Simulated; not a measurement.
# S4SbMn3, LDA with spin-orbit coupling: a self-consistent calculation at fixed positions

Program: an electronic-structure code (development build), plane waves with its own PAW datasets. The cell is a known structure type with other elements put in, at an estimated volume. It was generated, and needn't be a real material.

## Input

Lengths are in Å, energies in eV and positions fractional. Keys for the starting density, mixing and convergence are left out.

```yaml
crystal:
  lattice:
    - [0.0, 5.46697402, 0.0]
    - [5.46697402, 0.0, 0.0]
    - [2.73348701, 2.73348701, -5.45739189]
  atoms:
    - { symbol: S, position: [0.61685, 0.61685, 0.25784] }
    - { symbol: S, position: [0.38315, 0.87469, 0.74216] }
    - { symbol: S, position: [0.12531, 0.12531, 0.25784] }
    - { symbol: S, position: [0.87469, 0.38315, 0.74216] }
    - { symbol: Sb, position: [0.0, 0.0, 0.0] }
    - { symbol: Mn, position: [0.25, 0.75, 0.5], spin: 4.5, spin_axis: [0.40873, 0.40873, -0.81602] }
    - { symbol: Mn, position: [0.75, 0.25, 0.5], spin: -4.5, spin_axis: [0.40873, 0.40873, -0.81602] }
    - { symbol: Mn, position: [0.5, 0.5, 0.0], spin: 4.5, spin_axis: [0.40873, 0.40873, -0.81602] }
kpoints:
  mp_grid: { grid: [4, 4, 4], shift: [0.0, 0.0, 0.5] }
magnetization:
  noncollinear: true
  spin_orbit: true
scf:
  occupations: { method: fermi_dirac }
hamiltonian:
  pseudopotentials: { kind: paw_fr }
  xc: lda
basis:
  ecutwfc: 420
```

## Result

- Free energy: -21341.0622 eV per cell, -2667.6328 eV per atom (its zero depends on the PAW datasets)
- Energy extrapolated to zero smearing: -21340.9661 eV per cell
- Valence electrons: 84
- k-points at the start of the run: 64
- Spin: spinor wavefunctions
- Total spin moment of the cell: about (0.6, -0.2, 0.0) μB

Electrons near each atom are the smooth valence density's integral over a sphere (radii in Å: S 1.32, Sb 1.40, Mn 1.40). The spheres may overlap, only waves up to 11 Å⁻¹ are summed, and the values aren't ionic charges. The spin moments are the program's own, under a smooth weight round each atom that overlaps its neighbours', so an atom can show some of a neighbour's spin and they needn't add up to the total.

| Atom | Electrons | Spin moment (x, y, z), μB |
|---|---|---|
| S 1 | 5.52 | 0.00, 0.00, 0.00 |
| S 2 | 5.52 | 0.00, 0.00, 0.00 |
| S 3 | 5.52 | 0.00, 0.00, 0.00 |
| S 4 | 5.52 | 0.00, 0.00, 0.00 |
| Sb 5 | 13.31 | 0.00, 0.00, 0.00 |
| Mn 6 | 14.44 | -0.46, 3.26, -0.14 |
| Mn 7 | 14.44 | -2.24, -2.40, 0.31 |
| Mn 8 | 14.38 | 3.19, -1.01, -0.17 |

Long-wave Fourier components of the smooth valence density, as its integral over the cell times exp(-iG·r), in electrons:

| h k l | d, Å | Re | Im |
|---|---|---|---|
| 0 0 1 | 5.457 | -1.81 | 0.00 |
| 0 1 0 | 4.888 | -1.32 | 0.00 |
| 0 1 1 | 4.888 | -1.32 | 0.00 |
| 1 0 0 | 4.888 | -1.32 | 0.00 |
| 1 0 1 | 4.888 | -1.32 | 0.00 |
| 1 1 1 | 3.866 | -1.25 | 0.00 |
| 1 -1 0 | 3.866 | -1.25 | 0.00 |
| 1 1 0 | 3.155 | 41.2 | -11.4 |
| 1 1 2 | 3.155 | 41.2 | 11.4 |
| 1 -1 1 | 3.155 | 41.2 | -11.4 |
| 1 -1 -1 | 3.155 | 41.2 | 11.4 |
| 0 1 2 | 3.029 | -1.33 | 0.00 |
| 0 1 -1 | 3.029 | -1.33 | 0.00 |
| 1 0 2 | 3.029 | -1.33 | 0.00 |

This state isn't known to be the ground state.
